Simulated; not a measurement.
# Cl6Cs2Pt, a composed functional: a self-consistent calculation at fixed positions

Program: an electronic-structure code (development build), plane waves with its own PAW datasets. The cell is a crystal's, with a point defect. It was generated, and needn't be a real material.

## Input

Lengths are in Å, energies in eV and positions fractional. Keys for the starting density, mixing and convergence are left out.

```yaml
crystal:
  lattice:
    - [-0.024985, 5.05538, 5.077267]
    - [5.043641, -0.015986, 5.068268]
    - [5.071128, 5.073867, -0.043473]
  atoms:
    - { symbol: Cl, position: [0.011071, 3.7e-05, 0.959084] }
    - { symbol: Cs, position: [0.217322, 0.283323, 0.297696] }
    - { symbol: Cs, position: [0.791557, 0.7509, 0.71037] }
    - { symbol: Cl, position: [0.72526, 0.31784, 0.269853] }
    - { symbol: Cl, position: [0.266235, 0.72813, 0.260453] }
    - { symbol: Pt, position: [0.262565, 0.733255, 0.774391] }
    - { symbol: Cl, position: [0.749003, 0.245142, 0.729697] }
    - { symbol: Cl, position: [0.202284, 0.2063, 0.819188] }
    - { symbol: Cl, position: [0.713181, 0.752824, 0.225419] }
kpoints:
  mp_grid: { grid: [3, 3, 3], shift: [0.0, 0.5, 0.0] }
magnetization:
  spin_polarized: false
scf:
  occupations: { method: fermi_dirac, width: 0.1266 }
  lower_state_search: "off"
hamiltonian:
  pseudopotentials: { kind: paw }
  xc: { exchange: pbe, correlation: lyp }
basis:
  ecutwfc: 420
```

## Result

- Free energy: -30329.0322 eV per cell, -3369.8925 eV per atom (its zero depends on the PAW datasets)
- Energy extrapolated to zero smearing: -30328.8430 eV per cell
- Valence electrons: 78
- k-points at the start of the run: 14
- Spin: not polarised

Electrons near each atom are the smooth valence density's integral over a sphere (radii in Å: Cl 1.28, Cs 1.40, Pt 1.40). The spheres may overlap, only waves up to 11 Å⁻¹ are summed, and the values aren't ionic charges.

| Atom | Electrons |
|---|---|
| Cl 1 | 6.22 |
| Cs 2 | 6.69 |
| Cs 3 | 6.69 |
| Cl 4 | 6.08 |
| Cl 5 | 6.10 |
| Pt 6 | 16.68 |
| Cl 7 | 6.10 |
| Cl 8 | 6.22 |
| Cl 9 | 6.08 |

Long-wave Fourier components of the smooth valence density, as the integral over the cell of the density times exp(-iG·r), in electrons:

| h k l | d, Å | Re | Im |
|---|---|---|---|
| 0 0 1 | 5.899 | 5.82 | 10.3 |
| 1 0 0 | 5.870 | 6.22 | -9.88 |
| 0 1 0 | 5.857 | 1.34 | 10.5 |
| 1 1 1 | 5.832 | 4.60 | 10.3 |
| 1 1 0 | 5.094 | 15.0 | -3.62 |
| 1 0 1 | 5.072 | 13.0 | -0.08 |
| 0 1 1 | 5.070 | -3.49 | 7.67 |
| 1 0 -1 | 3.612 | -4.56 | -7.44 |
| 0 1 -1 | 3.607 | 12.1 | -2.28 |
| 1 1 2 | 3.587 | -5.56 | 6.19 |
| 1 -1 0 | 3.585 | -4.54 | 2.39 |
| 2 1 1 | 3.582 | 12.3 | -9.02 |
| 1 2 1 | 3.575 | -3.45 | 0.37 |
| 1 1 -1 | 3.084 | 4.68 | -10.4 |

This state isn't known to be the ground state.
